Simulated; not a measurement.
# Au2InSm, PBE: a self-consistent calculation at fixed positions

Program: an electronic-structure code (development build), plane waves with its own PAW datasets. The cell is strained, with displaced atoms. It was generated, and needn't be a real material.

## Input

Lengths are in Å, energies in eV and positions fractional. Keys for the starting density, mixing and convergence are left out.

```yaml
crystal:
  lattice:
    - [0.017212, 3.475308, 3.53702]
    - [3.294837, 0.008731, 3.5455]
    - [3.341265, 3.530216, -0.037696]
  atoms:
    - { symbol: Au, position: [0.230052, 0.2693, 0.23372] }
    - { symbol: Au, position: [0.76025, 0.758409, 0.718184] }
    - { symbol: In, position: [0.987116, 0.997608, 0.035153] }
    - { symbol: Sm, position: [0.472498, 0.502232, 0.486292] }
kpoints:
  mp_grid: { grid: [5, 5, 5], shift: [0.5, 0.0, 0.0] }
magnetization:
  spin_polarized: false
scf:
  occupations: { method: fermi_dirac }
  lower_state_search: "off"
hamiltonian:
  pseudopotentials: { kind: paw }
  xc: pbe
basis:
  ecutwfc: 420
```

## Result

- Free energy: -40138.8352 eV per cell, -10034.7088 eV per atom (its zero depends on the PAW datasets)
- Energy extrapolated to zero smearing: -40138.4464 eV per cell
- Valence electrons: 67
- k-points at the start of the run: 63
- Spin: not polarised

Electrons near each atom are the smooth valence density's integral over a sphere (radii in Å: Au 1.40, In 1.40, Sm 1.40). The spheres may overlap, only waves up to 11 Å⁻¹ are summed, and the values aren't ionic charges.

| Atom | Electrons |
|---|---|
| Au 1 | 17.94 |
| Au 2 | 17.94 |
| In 3 | 11.53 |
| Sm 4 | 13.83 |

Long-wave Fourier components of the smooth valence density, as its integral over the cell times exp(-iG·r), in electrons:

| h k l | d, Å | Re | Im |
|---|---|---|---|
| 0 0 1 | 4.038 | -3.23 | -3.22 |
| 1 1 1 | 3.982 | -1.70 | -3.85 |
| 0 1 0 | 3.964 | -2.58 | 0.36 |
| 1 0 0 | 3.954 | 1.23 | -1.04 |
| 1 1 0 | 3.560 | -8.12 | 3.95 |
| 1 0 1 | 3.498 | -7.95 | -3.41 |
| 0 1 1 | 3.309 | -7.84 | -2.61 |
| 0 1 -1 | 2.511 | 32.1 | -3.85 |
| 2 1 1 | 2.479 | 31.5 | 4.92 |
| 1 0 -1 | 2.434 | 31.0 | 0.15 |
| 1 1 2 | 2.426 | 30.2 | 4.70 |
| 1 2 1 | 2.414 | 31.1 | 1.01 |
| 1 -1 0 | 2.382 | 30.4 | 3.74 |
| 1 1 -1 | 2.145 | 0.95 | 0.85 |

This state isn't known to be the ground state.
